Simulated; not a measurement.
# O6Nb2Re2, LDA with on-site exact exchange: a self-consistent calculation at fixed positions

Program: an electronic-structure code (development build), plane waves with its own PAW datasets. The cell is a known structure type with other elements put in, at an estimated volume. It was generated, and needn't be a real material.

## Input

Lengths are in Å, energies in eV and positions fractional. Keys for the starting density, mixing and convergence are left out.

```yaml
crystal:
  lattice:
    - [3.57384814, 0.0, 0.0]
    - [0.0, 3.57384814, 0.0]
    - [0.0, 0.0, 7.14769629]
  symmetry: { detect: false, time_reversal: true }
  atoms:
    - { symbol: O, position: [0.5, 0.5, 0.0] }
    - { symbol: O, position: [0.5, 0.5, 0.5] }
    - { symbol: O, position: [0.0, 0.5, 0.25] }
    - { symbol: O, position: [0.0, 0.5, 0.75] }
    - { symbol: O, position: [0.5, 0.0, 0.25] }
    - { symbol: O, position: [0.5, 0.0, 0.75] }
    - { symbol: Nb, position: [0.5, 0.5, 0.25], spin: 1.0 }
    - { symbol: Nb, position: [0.5, 0.5, 0.75], spin: 1.0 }
    - { symbol: Re, position: [0.0, 0.0, 0.0], spin: 2.0 }
    - { symbol: Re, position: [0.0, 0.0, 0.5], spin: 2.0 }
kpoints:
  mp_grid: { grid: [5, 5, 3], shift: [0.5, 0.5, 0.5] }
magnetization:
  spin_polarized: true
scf:
  occupations: { method: fermi_dirac }
  lower_state_search: standard
hamiltonian:
  pseudopotentials: { kind: paw }
  xc: lda
  hubbard:
    projectors: all-electron-ortho-atomic
    sites:
      - { species: Nb, l: d, exx: { coeff: 0.18 } }
      - { species: Re, l: d, exx: { coeff: 0.13 } }
basis:
  ecutwfc: 420
```

## Result

- Free energy: -33405.9086 eV per cell, -3340.5909 eV per atom (its zero depends on the PAW datasets)
- Energy extrapolated to zero smearing: -33405.8223 eV per cell
- Valence electrons: 92
- k-points at the start of the run: 38
- Spin: collinear
- Total spin moment of the cell: about 0.0 μB

Electrons near each atom are the smooth valence density's integral over a sphere (radii in Å: O 0.95, Nb 1.40, Re 1.40). The spheres may overlap, only waves up to 11 Å⁻¹ are summed, and the values aren't ionic charges. The spin moments are the program's own, from other spheres that don't overlap.

| Atom | Electrons | Spin moment, μB |
|---|---|---|
| O 1 | 6.07 | -0.09 |
| O 2 | 6.07 | 0.09 |
| O 3 | 6.07 | 0.00 |
| O 4 | 6.07 | 0.00 |
| O 5 | 6.07 | 0.00 |
| O 6 | 6.07 | 0.00 |
| Nb 7 | 14.72 | 0.00 |
| Nb 8 | 14.72 | 0.00 |
| Re 9 | 13.41 | -2.69 |
| Re 10 | 13.41 | 2.69 |

Long-wave Fourier components of the smooth valence density, as its integral over the cell times exp(-iG·r), in electrons:

| h k l | d, Å | Re | Im |
|---|---|---|---|
| 0 0 2 | 3.574 | -6.42 | 0.00 |
| 0 1 0 | 3.574 | -6.40 | 0.00 |
| 1 0 0 | 3.574 | -6.40 | 0.00 |
| 0 1 2 | 2.527 | 16.7 | 0.00 |
| 0 1 -2 | 2.527 | 16.7 | 0.00 |
| 1 0 2 | 2.527 | 16.7 | 0.00 |
| 1 0 -2 | 2.527 | 16.7 | 0.00 |
| 1 1 0 | 2.527 | 16.8 | 0.00 |
| 1 -1 0 | 2.527 | 16.8 | 0.00 |
| 1 1 2 | 2.063 | 21.1 | 0.00 |
| 1 1 -2 | 2.063 | 21.1 | 0.00 |
| 1 -1 2 | 2.063 | 21.1 | 0.00 |
| 1 -1 -2 | 2.063 | 21.1 | 0.00 |
| 0 0 4 | 1.787 | 29.2 | 0.00 |

This state isn't known to be the ground state.
